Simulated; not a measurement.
# Ti3Au, PBEsol: a self-consistent calculation at fixed positions

Program: an electronic-structure code (development build), plane waves with its own PAW datasets. The cell matches entry 2310078 of the Crystallography Open Database, at 1.003 times its volume per atom.

## Input

Lengths are in Å, energies in eV and positions fractional. Keys for the starting density, mixing and convergence are left out.

```yaml
crystal:
  lattice:
    - [4.15167497, 0.0, 0.0]
    - [0.0, 4.15167497, 0.0]
    - [0.0, 0.0, 4.15167497]
  atoms:
    - { symbol: Ti, position: [0.0, 0.5, 0.5], spin: 1, spin_axis: [0.24441, -0.04145, -0.96878] }
    - { symbol: Ti, position: [0.5, 0.0, 0.5], spin: 1, spin_axis: [-0.2441, -0.90361, 0.352] }
    - { symbol: Ti, position: [0.5, 0.5, 0.0], spin: 1, spin_axis: [0.2487, -0.49549, -0.83225] }
    - { symbol: Au, position: [0.0, 0.0, 0.0] }
kpoints:
  mp_grid: { grid: [4, 4, 4], shift: [0.5, 0.5, 0.5] }
magnetization:
  noncollinear: true
  spin_orbit: false
scf:
  occupations: { method: fermi_dirac, width: 0.053 }
hamiltonian:
  pseudopotentials: { kind: paw }
  xc: pbesol
basis:
  ecutwfc: 420
```

## Result

- Free energy: -20429.6445 eV per cell, -5107.4111 eV per atom (its zero depends on the PAW datasets)
- Energy extrapolated to zero smearing: -20429.6122 eV per cell
- Valence electrons: 55
- k-points at the start of the run: 8
- Spin: spinor wavefunctions
- Total spin moment of the cell: about (0.1, -0.6, -0.6) μB

Electrons near each atom are the smooth valence density's integral over a sphere (radii in Å: Ti 1.40, Au 1.40). The spheres may overlap, only waves up to 11 Å⁻¹ are summed, and the values aren't ionic charges. The spin moments are the program's own, under a smooth weight round each atom that overlaps its neighbours', so an atom can show some of a neighbour's spin and they needn't add up to the total.

| Atom | Electrons | Spin moment (x, y, z), μB |
|---|---|---|
| Ti 1 | 10.82 | 0.02, -0.12, -0.12 |
| Ti 2 | 10.82 | 0.02, -0.13, -0.12 |
| Ti 3 | 10.82 | 0.02, -0.12, -0.12 |
| Au 4 | 17.96 | 0.00, -0.03, -0.03 |

Long-wave Fourier components of the smooth valence density, as its integral over the cell times exp(-iG·r), in electrons:

| h k l | d, Å | Re | Im |
|---|---|---|---|
| 0 0 1 | 4.152 | 5.56 | 0.00 |
| 0 1 0 | 4.152 | 5.56 | 0.00 |
| 1 0 0 | 4.152 | 5.56 | 0.00 |
| 0 1 1 | 2.936 | 4.37 | 0.00 |
| 0 1 -1 | 2.936 | 4.37 | 0.00 |
| 1 0 1 | 2.936 | 4.37 | 0.00 |
| 1 0 -1 | 2.936 | 4.37 | 0.00 |
| 1 1 0 | 2.936 | 4.37 | 0.00 |
| 1 -1 0 | 2.936 | 4.37 | 0.00 |
| 1 1 1 | 2.397 | 26.8 | 0.00 |
| 1 1 -1 | 2.397 | 26.8 | 0.00 |
| 1 -1 1 | 2.397 | 26.8 | 0.00 |
| 1 -1 -1 | 2.397 | 26.8 | 0.00 |
| 0 0 2 | 2.076 | 22.5 | 0.00 |

This state isn't known to be the ground state.
